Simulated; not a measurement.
# Tm2H6O6, PBE: a self-consistent calculation at fixed positions

Program: an electronic-structure code (development build), plane waves with its own PAW datasets. The cell is a known structure type with other elements put in, then strained and with its atoms displaced. It was generated, and needn't be a real material.

## Input

Lengths are in Å, energies in eV and positions fractional. Keys for the starting density, mixing and convergence are left out.

```yaml
crystal:
  lattice:
    - [6.347671, 0.062811, 0.088092]
    - [-3.11944, 5.303288, 0.049529]
    - [0.050128, 0.061485, 3.565266]
  atoms:
    - { symbol: Tm, position: [0.322126, 0.659042, 0.257103] }
    - { symbol: Tm, position: [0.66786, 0.333477, 0.744434] }
    - { symbol: H, position: [0.290109, 0.15387, 0.254415] }
    - { symbol: H, position: [0.143503, 0.293472, 0.755187] }
    - { symbol: H, position: [0.847563, 0.138173, 0.245761] }
    - { symbol: H, position: [0.719625, 0.868026, 0.743283] }
    - { symbol: H, position: [0.855804, 0.70964, 0.248521] }
    - { symbol: H, position: [0.149927, 0.858107, 0.748875] }
    - { symbol: O, position: [0.393214, 0.305232, 0.252482] }
    - { symbol: O, position: [0.087563, 0.399852, 0.735797] }
    - { symbol: O, position: [0.687683, 0.080787, 0.253799] }
    - { symbol: O, position: [0.607568, 0.691595, 0.77277] }
    - { symbol: O, position: [0.909484, 0.604145, 0.266606] }
    - { symbol: O, position: [0.311564, 0.915354, 0.756764] }
kpoints:
  mp_grid: { grid: [4, 4, 5], shift: [0.0, 0.5, 0.0] }
magnetization:
  spin_polarized: false
scf:
  occupations: { method: fermi_dirac }
  lower_state_search: "off"
hamiltonian:
  pseudopotentials: { kind: paw }
  xc: pbe
basis:
  ecutwfc: 420
```

## Result

- Free energy: -29329.7630 eV per cell, -2094.9831 eV per atom (its zero depends on the PAW datasets)
- Energy extrapolated to zero smearing: -29329.2659 eV per cell
- Valence electrons: 88
- k-points at the start of the run: 40
- Spin: not polarised

Electrons near each atom are the smooth valence density's integral over a sphere (radii in Å: Tm 1.40, H 0.66, O 0.95). The spheres may overlap, only waves up to 11 Å⁻¹ are summed, and the values aren't ionic charges.

| Atom | Electrons |
|---|---|
| Tm 1 | 20.77 |
| Tm 2 | 20.76 |
| H 3 | 1.51 |
| H 4 | 1.29 |
| H 5 | 1.28 |
| H 6 | 1.09 |
| H 7 | 1.35 |
| H 8 | 1.24 |
| O 9 | 5.99 |
| O 10 | 5.95 |
| O 11 | 5.92 |
| O 12 | 5.85 |
| O 13 | 5.96 |
| O 14 | 5.91 |

Long-wave Fourier components of the smooth valence density, as its integral over the cell times exp(-iG·r), in electrons:

| h k l | d, Å | Re | Im |
|---|---|---|---|
| 1 0 0 | 5.500 | -20.6 | -0.46 |
| 1 -1 0 | 5.407 | -22.2 | -0.25 |
| 0 1 0 | 5.332 | -22.3 | -0.34 |
| 0 0 1 | 3.563 | -1.61 | -0.08 |
| 2 -1 0 | 3.172 | 21.2 | 1.48 |
| 1 1 0 | 3.127 | 20.0 | 1.95 |
| 1 -2 0 | 3.076 | 20.9 | -0.29 |
| 1 0 1 | 3.048 | -20.2 | -0.41 |
| 0 1 1 | 3.010 | 19.7 | 1.12 |
| 1 -1 1 | 2.983 | 20.0 | 0.06 |
| 1 -1 -1 | 2.967 | -17.2 | 0.23 |
| 1 0 -1 | 2.935 | 18.6 | 0.96 |
| 0 1 -1 | 2.916 | -17.0 | 0.17 |
| 2 0 0 | 2.750 | -18.9 | -0.93 |

This state isn't known to be the ground state.
